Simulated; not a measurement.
# LaAs3Ir, PBE: a self-consistent calculation at fixed positions

Program: an electronic-structure code (development build), plane waves with its own PAW datasets. The cell is a known structure type with other elements put in, then strained and with its atoms displaced. It was generated, and needn't be a real material.

## Input

Lengths are in Å, energies in eV and positions fractional. Keys for the starting density, mixing and convergence are left out.

```yaml
crystal:
  lattice:
    - [-0.03262, 4.547238, -0.055024]
    - [4.7241, -0.03262, -0.020893]
    - [2.369744, 2.320526, -5.186886]
  atoms:
    - { symbol: La, position: [0.952459, 0.011546, 0.981619] }
    - { symbol: As, position: [0.784788, 0.272397, 0.446237] }
    - { symbol: As, position: [0.275495, 0.775032, 0.505274] }
    - { symbol: Ir, position: [0.618341, 0.688517, 0.692459] }
    - { symbol: As, position: [0.403036, 0.415993, 0.200727] }
kpoints:
  mp_grid: { grid: [5, 4, 4], shift: [0.5, 0.5, 0.0] }
magnetization:
  spin_polarized: false
scf:
  occupations: { method: fermi_dirac }
  lower_state_search: "off"
hamiltonian:
  pseudopotentials: { kind: paw }
  xc: pbe
basis:
  ecutwfc: 420
```

## Result

- Free energy: -32756.0209 eV per cell, -6551.2042 eV per atom (its zero depends on the PAW datasets)
- Energy extrapolated to zero smearing: -32755.9693 eV per cell
- Valence electrons: 73
- k-points at the start of the run: 40
- Spin: not polarised

Electrons near each atom are the smooth valence density's integral over a sphere (radii in Å: La 1.40, As 1.40, Ir 1.40). The spheres may overlap, only waves up to 11 Å⁻¹ are summed, and the values aren't ionic charges.

| Atom | Electrons |
|---|---|
| La 1 | 8.13 |
| As 2 | 14.08 |
| As 3 | 14.30 |
| Ir 4 | 16.08 |
| As 5 | 14.09 |

Long-wave Fourier components of the smooth valence density, as its integral over the cell times exp(-iG·r), in electrons:

| h k l | d, Å | Re | Im |
|---|---|---|---|
| 0 0 1 | 5.148 | -18.6 | -2.05 |
| 0 1 1 | 4.309 | -16.8 | -0.50 |
| 0 1 0 | 4.278 | -8.81 | 5.49 |
| 1 0 1 | 4.197 | -4.92 | -2.26 |
| 1 0 0 | 4.121 | -12.6 | 3.47 |
| 1 -1 0 | 3.299 | 3.46 | 8.12 |
| 1 1 1 | 3.252 | 4.96 | 4.16 |
| 1 -1 1 | 2.792 | 18.8 | 1.30 |
| 0 1 2 | 2.789 | 22.5 | 6.25 |
| 1 1 2 | 2.780 | 19.4 | 0.14 |
| 1 0 2 | 2.772 | 9.06 | 9.84 |
| 0 1 -1 | 2.764 | 17.7 | -10.7 |
| 1 -1 -1 | 2.764 | 24.3 | -2.49 |
| 1 1 0 | 2.720 | 21.7 | -5.37 |

This state isn't known to be the ground state.
